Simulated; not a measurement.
# BaO, PBE: a self-consistent calculation at fixed positions

Program: an electronic-structure code (development build), plane waves with its own PAW datasets. The cell matches entry 9008599 of the Crystallography Open Database, at 1.019 times its volume per atom.

## Input

Lengths are in Å, energies in eV and positions fractional. Keys for the starting density, mixing and convergence are left out.

```yaml
crystal:
  lattice:
    - [0.0, 2.778578, 2.778578]
    - [2.778578, 0.0, 2.778578]
    - [2.778578, 2.778578, 0.0]
  atoms:
    - { symbol: Ba, position: [0.0, 0.0, 0.0] }
    - { symbol: O, position: [0.5, 0.5, 0.5] }
kpoints:
  mp_grid: { grid: [6, 6, 6], shift: [0.0, 0.0, 0.0] }
magnetization:
  spin_polarized: false
scf:
  occupations: { method: fermi_dirac }
  lower_state_search: "off"
hamiltonian:
  pseudopotentials: { kind: paw }
  xc: pbe
basis:
  ecutwfc: 420
```

## Result

- Free energy: -6519.5456 eV per cell, -3259.7728 eV per atom (its zero depends on the PAW datasets)
- Energy extrapolated to zero smearing: -6519.5456 eV per cell
- Valence electrons: 16
- k-points at the start of the run: 16
- Spin: not polarised

Electrons near each atom are the smooth valence density's integral over a sphere (radii in Å: Ba 1.40, O 0.95). The spheres may overlap, only waves up to 11 Å⁻¹ are summed, and the values aren't ionic charges.

| Atom | Electrons |
|---|---|
| Ba 1 | 7.42 |
| O 2 | 5.58 |

Long-wave Fourier components of the smooth valence density, as its integral over the cell times exp(-iG·r), in electrons:

| h k l | d, Å | Re | Im |
|---|---|---|---|
| 0 0 1 | 3.208 | -0.92 | 0.00 |
| 0 1 0 | 3.208 | -0.92 | 0.00 |
| 1 0 0 | 3.208 | -0.92 | 0.00 |
| 1 1 1 | 3.208 | -0.92 | 0.00 |
| 0 1 1 | 2.779 | 7.37 | 0.00 |
| 1 0 1 | 2.779 | 7.37 | 0.00 |
| 1 1 0 | 2.779 | 7.37 | 0.00 |
| 0 1 -1 | 1.965 | 3.72 | 0.00 |
| 1 0 -1 | 1.965 | 3.72 | 0.00 |
| 1 1 2 | 1.965 | 3.72 | 0.00 |
| 1 -1 0 | 1.965 | 3.72 | 0.00 |
| 1 2 1 | 1.965 | 3.72 | 0.00 |
| 2 1 1 | 1.965 | 3.72 | 0.00 |
| 1 1 -1 | 1.675 | -2.02 | 0.00 |

This state isn't known to be the ground state.
